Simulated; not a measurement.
# Mn2O3, a composed functional: a self-consistent calculation at fixed positions

Program: an electronic-structure code (development build), plane waves with its own PAW datasets. The cell is a crystal's, with a point defect. It was generated, and needn't be a real material.

## Input

Lengths are in Å, energies in eV and positions fractional. Keys for the starting density, mixing and convergence are left out.

```yaml
crystal:
  lattice:
    - [2.671954, 4.593533, -0.024784]
    - [-2.677535, 4.596755, -0.032693]
    - [0.005318, -0.022314, 3.598015]
  atoms:
    - { symbol: Mn, position: [0.331181, 0.342655, 0.515752], spin: 4.5 }
    - { symbol: Mn, position: [0.668315, 0.665913, 0.518797], spin: 4.5 }
    - { symbol: O, position: [0.509422, 0.477106, 0.986191], spin: 0.0 }
    - { symbol: O, position: [0.501772, 0.986592, 0.98605], spin: 0.0 }
    - { symbol: O, position: [0.998023, 0.503972, 0.003829], spin: 0.0 }
kpoints:
  mp_grid: { grid: [2, 2, 3], shift: [0, 0, 0] }
magnetization:
  spin_polarized: true
scf:
  occupations: { method: fermi_dirac }
hamiltonian:
  pseudopotentials: { kind: paw }
  xc:
    exchange: pbe
    correlation: pbe
    exx: { coeff: 0.19, omega: 0.187 }
basis:
  ecutwfc: 420
```

## Result

The hybrid ran on the mesh above. Its free energy and density were then corrected to a 4×4×5 mesh, by adding the change that a PBE run showed between the two meshes.

- Free energy: -9492.7790 eV per cell, -1898.5558 eV per atom (its zero depends on the PAW datasets)
- Valence electrons: 48
- k-points at the start of the run: 8
- Spin: collinear
- Total spin moment of the cell: about 8.0 μB

Electrons near each atom are the smooth valence density's integral over a sphere (radii in Å: Mn 1.40, O 0.95). The spheres may overlap, only waves up to 11 Å⁻¹ are summed, and the values aren't ionic charges. The spin moments are the program's own, from other spheres that don't overlap.

| Atom | Electrons | Spin moment, μB |
|---|---|---|
| Mn 1 | 13.65 | 4.22 |
| Mn 2 | 13.65 | 4.24 |
| O 3 | 5.43 | -0.53 |
| O 4 | 5.42 | -0.59 |
| O 5 | 5.43 | -0.55 |

Long-wave Fourier components of the smooth valence density, as the integral over the cell of the density times exp(-iG·r), in electrons:

| h k l | d, Å | Re | Im |
|---|---|---|---|
| 0 1 0 | 4.626 | -18.3 | 0.16 |
| 1 0 0 | 4.621 | -17.4 | 0.43 |
| 1 1 0 | 4.595 | -17.2 | 0.43 |
| 0 0 1 | 3.598 | -7.18 | 3.20 |
| 0 1 -1 | 2.852 | 6.39 | 0.62 |
| 1 1 -1 | 2.850 | 5.19 | 0.79 |
| 1 0 -1 | 2.844 | 5.69 | 2.31 |
| 1 0 1 | 2.834 | 5.31 | -1.55 |
| 0 1 1 | 2.828 | 6.04 | -1.43 |
| 1 1 1 | 2.816 | 5.44 | -1.10 |
| 1 -1 0 | 2.675 | 14.9 | -0.02 |
| 1 2 0 | 2.660 | 15.1 | -2.73 |
| 2 1 0 | 2.657 | 15.0 | -0.31 |
| 0 2 0 | 2.313 | 2.76 | 1.84 |

This state isn't known to be the ground state. The atoms' spin moments are those before the correction to the finer mesh.
